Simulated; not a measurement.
# Y2Nb2O7F, r2SCAN: a self-consistent calculation at fixed positions

Program: an electronic-structure code (development build), plane waves with its own PAW datasets. The cell is a crystal's, with a point defect. It was generated, and needn't be a real material.

## Input

Lengths are in Å, energies in eV and positions fractional. Keys for the starting density, mixing and convergence are left out.

```yaml
crystal:
  lattice:
    - [-0.145286, 5.446072, 3.601755]
    - [3.716599, 0.048394, 3.538272]
    - [4.114604, 0.026281, -3.626065]
  atoms:
    - { symbol: "Y", position: [0.744056, 0.632119, 0.121894] }
    - { symbol: "Y", position: [0.228291, 0.388304, 0.864843] }
    - { symbol: Nb, position: [0.719435, 0.15221, 0.610343] }
    - { symbol: Nb, position: [0.271903, 0.865552, 0.396016] }
    - { symbol: O, position: [0.564715, 0.448044, 0.764946] }
    - { symbol: O, position: [0.54912, 0.026973, 0.285849] }
    - { symbol: O, position: [0.424456, 0.557713, 0.215138] }
    - { symbol: O, position: [0.436126, 0.019732, 0.714585] }
    - { symbol: O, position: [0.917597, 0.312767, 0.554228] }
    - { symbol: F, position: [0.940281, 0.784284, 0.874529] }
    - { symbol: O, position: [0.063125, 0.714951, 0.452108] }
    - { symbol: O, position: [0.077481, 0.198251, 0.134706] }
kpoints:
  mp_grid: { grid: [4, 4, 4], shift: [0.0, 0.0, 0.5] }
magnetization:
  spin_polarized: false
scf:
  occupations: { method: gaussian, width: 0.093 }
  lower_state_search: "off"
hamiltonian:
  pseudopotentials: { kind: paw }
  xc: r2scan
total_charge: 2
basis:
  ecutwfc: 500
```

## Result

- Free energy: -21675.9900 eV per cell, -1806.3325 eV per atom (its zero depends on the PAW datasets)
- Energy extrapolated to zero smearing: -21675.9732 eV per cell
- Valence electrons: 95
- k-points at the start of the run: 32
- Spin: not polarised

Electrons near each atom are the smooth valence density's integral over a sphere (radii in Å: Y 1.40, Nb 1.40, O 0.95, F 0.96). The spheres may overlap, only waves up to 11 Å⁻¹ are summed, and the values aren't ionic charges.

| Atom | Electrons |
|---|---|
| Y 1 | 8.65 |
| Y 2 | 8.80 |
| Nb 3 | 11.63 |
| Nb 4 | 11.77 |
| O 5 | 5.69 |
| O 6 | 5.63 |
| O 7 | 5.63 |
| O 8 | 5.66 |
| O 9 | 5.73 |
| F 10 | 6.82 |
| O 11 | 5.71 |
| O 12 | 5.79 |

Long-wave Fourier components of the smooth valence density, as its integral over the cell times exp(-iG·r), in electrons:

| h k l | d, Å | Re | Im |
|---|---|---|---|
| 1 0 0 | 5.434 | -2.05 | -0.57 |
| 0 0 1 | 4.897 | -7.19 | 1.46 |
| 1 0 -1 | 4.865 | 8.22 | -1.20 |
| 1 1 0 | 4.658 | 1.91 | 1.40 |
| 0 1 0 | 4.593 | 0.91 | -0.06 |
| 0 1 1 | 3.907 | -0.26 | 0.36 |
| 1 1 -1 | 3.580 | 0.09 | 1.14 |
| 1 1 1 | 3.202 | -24.2 | 0.22 |
| 1 -1 -1 | 3.143 | 24.8 | 3.07 |
| 1 0 1 | 3.031 | -4.51 | 0.85 |
| 2 0 -1 | 3.008 | 4.42 | -1.43 |
| 2 1 -1 | 3.000 | 26.2 | 1.05 |
| 2 1 0 | 2.982 | -5.54 | 1.31 |
| 0 1 -1 | 2.979 | -20.4 | 3.37 |

This state isn't known to be the ground state.
